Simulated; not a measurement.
# AgCe, PBE: a self-consistent calculation at fixed positions

Program: an electronic-structure code (development build), plane waves with its own PAW datasets. The cell matches entry 9008797 of the Crystallography Open Database, at 1.032 times its volume per atom.

## Input

Lengths are in Å, energies in eV and positions fractional. Keys for the starting density, mixing and convergence are left out.

```yaml
crystal:
  lattice:
    - [3.77007432, 0.0, 0.0]
    - [0.0, 3.77007432, 0.0]
    - [0.0, 0.0, 3.77007432]
  atoms:
    - { symbol: Ag, position: [0.0, 0.0, 0.0] }
    - { symbol: Ce, position: [0.5, 0.5, 0.5] }
kpoints:
  mp_grid: { grid: [5, 5, 5], shift: [0.5, 0.5, 0.5] }
magnetization:
  spin_polarized: false
scf:
  occupations: { method: gaussian, width: 0.0517 }
  lower_state_search: "off"
hamiltonian:
  pseudopotentials: { kind: paw }
  xc: pbe
basis:
  ecutwfc: 420
```

## Result

- Free energy: -14166.2101 eV per cell, -7083.1050 eV per atom (its zero depends on the PAW datasets)
- Energy extrapolated to zero smearing: -14166.2040 eV per cell
- Valence electrons: 31
- k-points at the start of the run: 10
- Spin: not polarised

Electrons near each atom are the smooth valence density's integral over a sphere (radii in Å: Ag 1.40, Ce 1.40). The spheres may overlap, only waves up to 11 Å⁻¹ are summed, and the values aren't ionic charges.

| Atom | Electrons |
|---|---|
| Ag 1 | 18.09 |
| Ce 2 | 9.28 |

Long-wave Fourier components of the smooth valence density, as its integral over the cell times exp(-iG·r), in electrons:

| h k l | d, Å | Re | Im |
|---|---|---|---|
| 0 0 1 | 3.770 | 8.30 | 0.00 |
| 0 1 0 | 3.770 | 8.30 | 0.00 |
| 1 0 0 | 3.770 | 8.30 | 0.00 |
| 0 1 1 | 2.666 | 15.1 | 0.00 |
| 0 1 -1 | 2.666 | 15.1 | 0.00 |
| 1 0 1 | 2.666 | 15.1 | 0.00 |
| 1 0 -1 | 2.666 | 15.1 | 0.00 |
| 1 1 0 | 2.666 | 15.1 | 0.00 |
| 1 -1 0 | 2.666 | 15.1 | 0.00 |
| 1 1 1 | 2.177 | 6.95 | 0.00 |
| 1 1 -1 | 2.177 | 6.95 | 0.00 |
| 1 -1 1 | 2.177 | 6.95 | 0.00 |
| 1 -1 -1 | 2.177 | 6.95 | 0.00 |
| 0 0 2 | 1.885 | 8.74 | 0.00 |

This state isn't known to be the ground state.
